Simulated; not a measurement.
# Si2SrPd2, HSE06 with spin-orbit coupling: a self-consistent calculation at fixed positions

Program: an electronic-structure code (development build), plane waves with its own PAW datasets. The cell is strained, with displaced atoms. It was generated, and needn't be a real material.

## Input

Lengths are in Å, energies in eV and positions fractional. Keys for the starting density, mixing and convergence are left out.

```yaml
crystal:
  lattice:
    - [0.003597, 4.377303, -0.013948]
    - [4.332443, 0.003597, 0.033147]
    - [2.130043, 2.206431, -4.9581]
  atoms:
    - { symbol: Si, position: [0.327152, 0.426822, 0.229098] }
    - { symbol: Si, position: [0.594736, 0.658387, 0.715631] }
    - { symbol: Sr, position: [0.016136, 0.98912, 0.005823] }
    - { symbol: Pd, position: [0.777816, 0.205809, 0.485073] }
    - { symbol: Pd, position: [0.264065, 0.752032, 0.497145] }
kpoints:
  mp_grid: { grid: [3, 3, 2], shift: [0, 0, 0] }
magnetization:
  noncollinear: true
  spin_orbit: true
scf:
  occupations: { method: gaussian, width: 0.016 }
hamiltonian:
  pseudopotentials: { kind: paw_fr }
  xc: hse06
basis:
  ecutwfc: 420
```

## Result

The hybrid ran on the mesh above. Its free energy and density were then corrected to a 5×5×4 mesh, by adding the change that a PBE run showed between the two meshes.

- Free energy: -18769.9489 eV per cell, -3753.9898 eV per atom (its zero depends on the PAW datasets)
- Valence electrons: 54
- k-points at the start of the run: 10
- Spin: spinor wavefunctions, with every site's spin moment under 0.01 μB

Electrons near each atom are the smooth valence density's integral over a sphere (radii in Å: Si 1.40, Sr 1.40, Pd 1.40). The spheres may overlap, only waves up to 11 Å⁻¹ are summed, and the values aren't ionic charges.

| Atom | Electrons |
|---|---|
| Si 1 | 3.51 |
| Si 2 | 3.74 |
| Sr 3 | 8.10 |
| Pd 4 | 17.61 |
| Pd 5 | 17.57 |

Long-wave Fourier components of the smooth valence density, as its integral over the cell times exp(-iG·r), in electrons:

| h k l | d, Å | Re | Im |
|---|---|---|---|
| 0 0 1 | 4.967 | -23.4 | -2.00 |
| 1 0 1 | 4.015 | 3.42 | -2.00 |
| 1 0 0 | 3.996 | 4.80 | -1.43 |
| 0 1 0 | 3.993 | 7.37 | 1.74 |
| 0 1 1 | 3.949 | -1.30 | -0.53 |
| 1 1 1 | 3.082 | -16.6 | -1.32 |
| 1 -1 0 | 3.076 | -16.0 | 6.56 |
| 0 1 -1 | 2.651 | 2.46 | -0.18 |
| 1 0 2 | 2.649 | 3.90 | -0.09 |
| 1 -1 1 | 2.634 | 24.0 | -5.06 |
| 1 0 -1 | 2.633 | 3.19 | 0.17 |
| 1 1 0 | 2.626 | 24.5 | -0.13 |
| 0 1 2 | 2.612 | 9.20 | 1.13 |
| 1 1 2 | 2.611 | 23.9 | 1.85 |

This state isn't known to be the ground state.
